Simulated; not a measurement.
# Os2, r2SCANh: a self-consistent calculation at fixed positions

Program: an electronic-structure code (development build), plane waves with its own PAW datasets. The cell is a known structure type with other elements put in, at an estimated volume. It was generated, and needn't be a real material.

## Input

Lengths are in Å, energies in eV and positions fractional. Keys for the starting density, mixing and convergence are left out.

```yaml
crystal:
  lattice:
    - [2.443304, 0.0, 0.0]
    - [-1.221652, 2.115964, 0.0]
    - [0.0, 0.0, 3.943029]
  atoms:
    - { symbol: Os, position: [0.3333, 0.6667, 0.25], spin: 2.0 }
    - { symbol: Os, position: [0.6666, 0.3333, 0.75], spin: 2.0 }
kpoints:
  mp_grid: { grid: [5, 5, 3], shift: [0, 0, 0] }
magnetization:
  spin_polarized: true
scf:
  occupations: { method: fermi_dirac, width: 0.0931 }
hamiltonian:
  pseudopotentials: { kind: paw }
  xc: r2scanh
basis:
  ecutwfc: 500
```

## Result

The hybrid ran on the mesh above. Its free energy and density were then corrected to a 8×8×5 mesh, by adding the change that an r2SCAN run showed between the two meshes.

- Free energy: -22787.1756 eV per cell, -11393.5878 eV per atom (its zero depends on the PAW datasets)
- Valence electrons: 32
- k-points at the start of the run: 18
- Spin: collinear
- Total spin moment of the cell: about 0.1 μB

Electrons near each atom are the smooth valence density's integral over a sphere (radii in Å: Os 1.40). The spheres may overlap, only waves up to 11 Å⁻¹ are summed, and the values aren't ionic charges. The spin moments are the program's own, from other spheres that don't overlap.

| Atom | Electrons | Spin moment, μB |
|---|---|---|
| Os 1 | 16.94 | 0.02 |
| Os 2 | 16.94 | 0.02 |

Long-wave Fourier components of the smooth valence density, as its integral over the cell times exp(-iG·r), in electrons:

| h k l | d, Å | Re | Im |
|---|---|---|---|
| 0 1 0 | 2.116 | -5.67 | 0.00 |
| 1 0 0 | 2.116 | -5.68 | 0.00 |
| 1 -1 0 | 2.116 | -5.68 | 0.00 |
| 0 0 2 | 1.972 | -9.98 | 0.00 |
| 0 1 1 | 1.865 | 7.68 | 0.00 |
| 0 1 -1 | 1.865 | -7.68 | 0.00 |
| 1 0 1 | 1.865 | -7.68 | 0.00 |
| 1 0 -1 | 1.865 | 7.68 | 0.00 |
| 1 -1 1 | 1.865 | 7.68 | 0.00 |
| 1 -1 -1 | 1.865 | -7.68 | 0.00 |
| 0 1 2 | 1.442 | 2.24 | 0.00 |
| 0 1 -2 | 1.442 | 2.24 | 0.00 |
| 1 0 2 | 1.442 | 2.25 | 0.00 |
| 1 0 -2 | 1.442 | 2.25 | 0.00 |

This state isn't known to be the ground state.
